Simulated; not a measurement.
# La4In4Pd8, a composed functional: a self-consistent calculation at fixed positions

Program: an electronic-structure code (development build), plane waves with its own PAW datasets. The cell is a slab in vacuum. It was generated, and needn't be a real material.

## Input

Lengths are in Å, energies in eV and positions fractional. Keys for the starting density, mixing and convergence are left out.

```yaml
crystal:
  lattice:
    - [9.477913, 0.0, 0.0]
    - [-0.068111, -4.636782, 0.0]
    - [0.0, 0.0, 23.79309596]
  atoms:
    - { symbol: La, position: [0.257363, 0.427077, 0.35724649] }
    - { symbol: La, position: [0.255305, 0.925292, 0.53340783] }
    - { symbol: La, position: [0.753001, 0.936815, 0.41638977] }
    - { symbol: La, position: [0.729101, 0.439721, 0.59660474] }
    - { symbol: In, position: [0.01401, 0.450525, 0.46742171] }
    - { symbol: In, position: [0.007028, 0.945133, 0.63676543] }
    - { symbol: In, position: [0.486991, 0.453884, 0.47599179] }
    - { symbol: In, position: [0.507216, 0.909203, 0.64275351] }
    - { symbol: Pd, position: [0.592557, 0.448299, 0.35881218] }
    - { symbol: Pd, position: [0.573661, 0.910196, 0.52643957] }
    - { symbol: Pd, position: [0.09415, 0.901197, 0.40598408] }
    - { symbol: Pd, position: [0.07983, 0.437154, 0.58363204] }
    - { symbol: Pd, position: [0.931194, 0.426002, 0.35850545] }
    - { symbol: Pd, position: [0.945211, 0.932853, 0.5257041] }
    - { symbol: Pd, position: [0.437324, 0.96454, 0.42103641] }
    - { symbol: Pd, position: [0.441634, 0.414069, 0.5894354] }
kpoints:
  mp_grid: { grid: [2, 4, 1], shift: [0.5, 0.0, 0.0] }
magnetization:
  spin_polarized: false
scf:
  occupations: { method: fermi_dirac }
  lower_state_search: "off"
hamiltonian:
  pseudopotentials: { kind: paw }
  xc: { exchange: pbe, correlation: lyp }
efield:
  axis: 3
  dipole_correction: true
  amplitude: -0.098
basis:
  ecutwfc: 420
```

## Result

- Free energy: -103122.7456 eV per cell, -6445.1716 eV per atom (its zero depends on the PAW datasets)
- Energy extrapolated to zero smearing: -103122.5733 eV per cell
- Valence electrons: 240
- k-points at the start of the run: 4
- Spin: not polarised

Electrons near each atom are the smooth valence density's integral over a sphere (radii in Å: La 1.40, In 1.40, Pd 1.40). The spheres may overlap, only waves up to 11 Å⁻¹ are summed, and the values aren't ionic charges.

| Atom | Electrons |
|---|---|
| La 1 | 8.16 |
| La 2 | 8.24 |
| La 3 | 8.18 |
| La 4 | 8.21 |
| In 5 | 11.59 |
| In 6 | 11.46 |
| In 7 | 11.66 |
| In 8 | 11.49 |
| Pd 9 | 17.14 |
| Pd 10 | 17.40 |
| Pd 11 | 17.27 |
| Pd 12 | 17.29 |
| Pd 13 | 17.18 |
| Pd 14 | 17.33 |
| Pd 15 | 17.31 |
| Pd 16 | 17.39 |

Long-wave Fourier components of the smooth valence density, as the integral over the cell of the density times exp(-iG·r), in electrons:

| h k l | d, Å | Re | Im |
|---|---|---|---|
| 0 0 1 | 23.793 | -196 | -12.0 |
| 0 0 2 | 11.896 | 92.8 | 12.1 |
| 1 0 0 | 9.477 | -2.40 | -2.48 |
| 1 0 1 | 8.804 | 5.71 | -0.16 |
| 1 0 -1 | 8.804 | -1.08 | 7.39 |
| 0 0 3 | 7.931 | 7.69 | 1.13 |
| 1 0 2 | 7.412 | -5.97 | -0.92 |
| 1 0 -2 | 7.412 | 1.45 | -9.57 |
| 1 0 3 | 6.082 | 2.59 | 2.71 |
| 1 0 -3 | 6.082 | 2.37 | 4.71 |
| 0 0 4 | 5.948 | -56.1 | -18.1 |
| 1 0 4 | 5.038 | 2.57 | -0.96 |
| 1 0 -4 | 5.038 | -7.90 | 6.96 |
| 0 0 5 | 4.759 | 46.5 | 26.7 |

This state isn't known to be the ground state.
